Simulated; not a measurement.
# Mg2S2O8, a composed functional: a self-consistent calculation at fixed positions

Program: an electronic-structure code (development build), plane waves with its own PAW datasets. The cell matches entry 1000027 of the Crystallography Open Database, at 1.018 times its volume per atom.

## Input

Lengths are in Å, energies in eV and positions fractional. Keys for the starting density, mixing and convergence are left out.

```yaml
crystal:
  lattice:
    - [2.60689349, 3.97070828, 0.0]
    - [2.60689349, -3.97070828, 0.0]
    - [0.0, 0.0, -6.54590854]
  atoms:
    - { symbol: Mg, position: [0.0, 0.0, 0.0] }
    - { symbol: Mg, position: [0.0, 0.0, 0.5] }
    - { symbol: S, position: [0.37, 0.63, 0.75] }
    - { symbol: S, position: [0.63, 0.37, 0.25] }
    - { symbol: O, position: [0.25, 0.75, 0.94] }
    - { symbol: O, position: [0.75, 0.25, 0.44] }
    - { symbol: O, position: [0.75, 0.25, 0.06] }
    - { symbol: O, position: [0.25, 0.75, 0.56] }
    - { symbol: O, position: [0.72, 0.78, 0.75] }
    - { symbol: O, position: [0.28, 0.22, 0.25] }
    - { symbol: O, position: [0.78, 0.72, 0.25] }
    - { symbol: O, position: [0.22, 0.28, 0.75] }
kpoints:
  mp_grid: { grid: [4, 4, 3], shift: [0.0, 0.0, 0.0] }
magnetization:
  spin_polarized: false
scf:
  occupations: { method: tetrahedron }
  lower_state_search: "off"
hamiltonian:
  pseudopotentials: { kind: paw }
  xc: { exchange: b88, correlation: lyp }
basis:
  ecutwfc: 420
```

## Result

- Free energy: -10223.2852 eV per cell, -851.9404 eV per atom (its zero depends on the PAW datasets)
- Valence electrons: 80
- k-points at the start of the run: 14
- Spin: not polarised

Electrons near each atom are the smooth valence density's integral over a sphere (radii in Å: Mg 1.40, S 1.32, O 0.95). The spheres may overlap, only waves up to 11 Å⁻¹ are summed, and the values aren't ionic charges.

| Atom | Electrons |
|---|---|
| Mg 1 | 9.52 |
| Mg 2 | 9.52 |
| S 3 | 8.84 |
| S 4 | 8.84 |
| O 5 | 5.85 |
| O 6 | 5.85 |
| O 7 | 5.85 |
| O 8 | 5.85 |
| O 9 | 5.92 |
| O 10 | 5.92 |
| O 11 | 5.92 |
| O 12 | 5.92 |

Long-wave Fourier components of the smooth valence density, as its integral over the cell times exp(-iG·r), in electrons:

| h k l | d, Å | Re | Im |
|---|---|---|---|
| 0 1 0 | 4.358 | 11.3 | 0.00 |
| 1 0 0 | 4.358 | 11.3 | 0.00 |
| 1 -1 0 | 3.971 | 13.4 | 0.00 |
| 0 1 1 | 3.628 | -11.5 | 0.00 |
| 0 1 -1 | 3.628 | 11.5 | 0.00 |
| 1 0 1 | 3.628 | 11.5 | 0.00 |
| 1 0 -1 | 3.628 | -11.5 | 0.00 |
| 1 -1 1 | 3.395 | -12.2 | 0.00 |
| 1 -1 -1 | 3.395 | 12.2 | 0.00 |
| 0 0 2 | 3.273 | 4.52 | 0.00 |
| 0 1 2 | 2.617 | 15.7 | 0.00 |
| 0 1 -2 | 2.617 | 15.7 | 0.00 |
| 1 0 2 | 2.617 | 15.7 | 0.00 |
| 1 0 -2 | 2.617 | 15.7 | 0.00 |

This state isn't known to be the ground state.
